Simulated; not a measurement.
# CoO2H2, a composed functional: a self-consistent calculation at fixed positions

Program: an electronic-structure code (development build), plane waves with its own PAW datasets. The cell is strained, with displaced atoms. It was generated, and needn't be a real material.

## Input

Lengths are in Å, energies in eV and positions fractional. Keys for the starting density, mixing and convergence are left out.

```yaml
crystal:
  lattice:
    - [3.189555, 0.000321, 0.046284]
    - [-1.594499, 2.764041, 0.037106]
    - [0.067595, 0.101601, 4.691735]
  atoms:
    - { symbol: Co, position: [0.972296, 0.988459, 0.996179], spin: 3.0 }
    - { symbol: O, position: [0.322553, 0.642351, 0.229132] }
    - { symbol: O, position: [0.678687, 0.37764, 0.781156] }
    - { symbol: H, position: [0.291891, 0.595879, 0.439488] }
    - { symbol: H, position: [0.67515, 0.3376, 0.570113] }
kpoints:
  mp_grid: { grid: [6, 6, 4], shift: [0, 0, 0] }
magnetization:
  spin_polarized: true
scf:
  occupations: { method: fermi_dirac }
hamiltonian:
  pseudopotentials: { kind: paw }
  xc:
    exchange: hjs_pbesol
    correlation: pbesol
    exx: { coeff: 0.176, omega: 0.219 }
basis:
  ecutwfc: 420
```

## Result

- Free energy: -6254.1210 eV per cell, -1250.8242 eV per atom (its zero depends on the PAW datasets)
- Energy extrapolated to zero smearing: -6254.1210 eV per cell
- Valence electrons: 31
- k-points at the start of the run: 76
- Spin: collinear
- Total spin moment of the cell: about 3.0 μB

Electrons near each atom are the smooth valence density's integral over a sphere (radii in Å: Co 1.39, O 0.95, H 0.66). The spheres may overlap, only waves up to 11 Å⁻¹ are summed, and the values aren't ionic charges. The spin moments are the program's own, from other spheres that don't overlap.

| Atom | Electrons | Spin moment, μB |
|---|---|---|
| Co 1 | 16.42 | 2.57 |
| O 2 | 5.84 | 0.06 |
| O 3 | 5.85 | 0.06 |
| H 4 | 1.00 | 0.00 |
| H 5 | 0.97 | 0.00 |

Long-wave Fourier components of the smooth valence density, as the integral over the cell of the density times exp(-iG·r), in electrons:

| h k l | d, Å | Re | Im |
|---|---|---|---|
| 0 0 1 | 4.687 | 15.1 | 0.31 |
| 1 -1 0 | 2.763 | 8.38 | 1.07 |
| 0 1 0 | 2.762 | 5.58 | 1.10 |
| 1 0 0 | 2.761 | 7.73 | 2.05 |
| 1 0 1 | 2.429 | 3.49 | 2.44 |
| 0 1 1 | 2.426 | 16.5 | 0.73 |
| 1 -1 1 | 2.383 | 17.8 | 1.47 |
| 1 -1 -1 | 2.376 | 3.70 | 0.19 |
| 0 0 2 | 2.344 | 4.20 | 0.95 |
| 0 1 -1 | 2.336 | 4.87 | 0.74 |
| 1 0 -1 | 2.332 | 17.2 | 1.85 |
| 1 0 2 | 1.829 | 9.59 | 1.91 |
| 0 1 2 | 1.827 | 12.8 | 0.42 |
| 1 -1 2 | 1.790 | 11.3 | 1.36 |

This state isn't known to be the ground state. A hybrid can settle in a wrong state on a partly filled d or f shell, so these values are doubtful.
